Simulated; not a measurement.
# MoOsS4, LDA +U: a self-consistent calculation at fixed positions

Program: an electronic-structure code (development build), plane waves with its own PAW datasets. The cell is a crystal's, with a point defect. It was generated, and needn't be a real material.

## Input

Lengths are in Å, energies in eV and positions fractional. Keys for the starting density, mixing and convergence are left out.

```yaml
crystal:
  lattice:
    - [1.575766, 2.547027, -0.026767]
    - [-1.603896, 2.563268, -0.062056]
    - [0.137797, -0.200244, 12.466632]
  atoms:
    - { symbol: Mo, position: [0.362431, 0.328136, 0.250488] }
    - { symbol: Os, position: [0.654282, 0.663617, 0.748162] }
    - { symbol: S, position: [0.351651, 0.325088, 0.635559] }
    - { symbol: S, position: [0.625036, 0.683109, 0.123253] }
    - { symbol: S, position: [0.338729, 0.298358, 0.88614] }
    - { symbol: S, position: [0.65975, 0.595774, 0.372377] }
kpoints:
  mp_grid: { grid: [7, 7, 2], shift: [0.5, 0.5, 0.5] }
magnetization:
  spin_polarized: false
scf:
  occupations: { method: fermi_dirac, width: 0.0158 }
  lower_state_search: "off"
hamiltonian:
  pseudopotentials: { kind: paw }
  xc: lda
  hubbard: { projectors: atomic, sites: [{ species: Mo, l: d, u_eff: 0.69 }] }
total_charge: 1
basis:
  ecutwfc: 420
```

## Result

- Free energy: -19451.7029 eV per cell, -3241.9505 eV per atom (its zero depends on the PAW datasets)
- Energy extrapolated to zero smearing: -19451.6995 eV per cell
- Valence electrons: 53
- k-points at the start of the run: 49
- Spin: not polarised

Electrons near each atom are the smooth valence density's integral over a sphere (radii in Å: Mo 1.40, Os 1.40, S 1.32). The spheres may overlap, only waves up to 11 Å⁻¹ are summed, and the values aren't ionic charges.

| Atom | Electrons |
|---|---|
| Mo 1 | 13.28 |
| Os 2 | 15.24 |
| S 3 | 5.70 |
| S 4 | 5.43 |
| S 5 | 5.18 |
| S 6 | 5.63 |

Eigenvalues of the Hubbard occupation matrices (for one spin):

- Mo 1 4d: 0.65 0.68 0.70 0.72 0.73

Long-wave Fourier components of the smooth valence density, as its integral over the cell times exp(-iG·r), in electrons:

| h k l | d, Å | Re | Im |
|---|---|---|---|
| 0 0 1 | 12.459 | 0.44 | 1.85 |
| 0 0 2 | 6.229 | -25.7 | -0.25 |
| 0 0 3 | 4.153 | 1.82 | -1.78 |
| 0 0 4 | 3.115 | 6.88 | 1.52 |
| 0 1 0 | 2.711 | -11.7 | 0.11 |
| 1 0 0 | 2.687 | -13.9 | 1.26 |
| 0 1 -1 | 2.669 | 8.76 | 0.38 |
| 0 1 1 | 2.630 | -7.06 | 0.02 |
| 1 0 1 | 2.627 | -7.11 | -0.32 |
| 1 0 -1 | 2.626 | 6.77 | -0.53 |
| 1 1 0 | 2.554 | -8.15 | -1.52 |
| 0 1 -2 | 2.520 | 5.96 | -0.38 |
| 1 1 -1 | 2.518 | -8.68 | 1.73 |
| 0 0 5 | 2.492 | -1.63 | 1.34 |

This state isn't known to be the ground state.
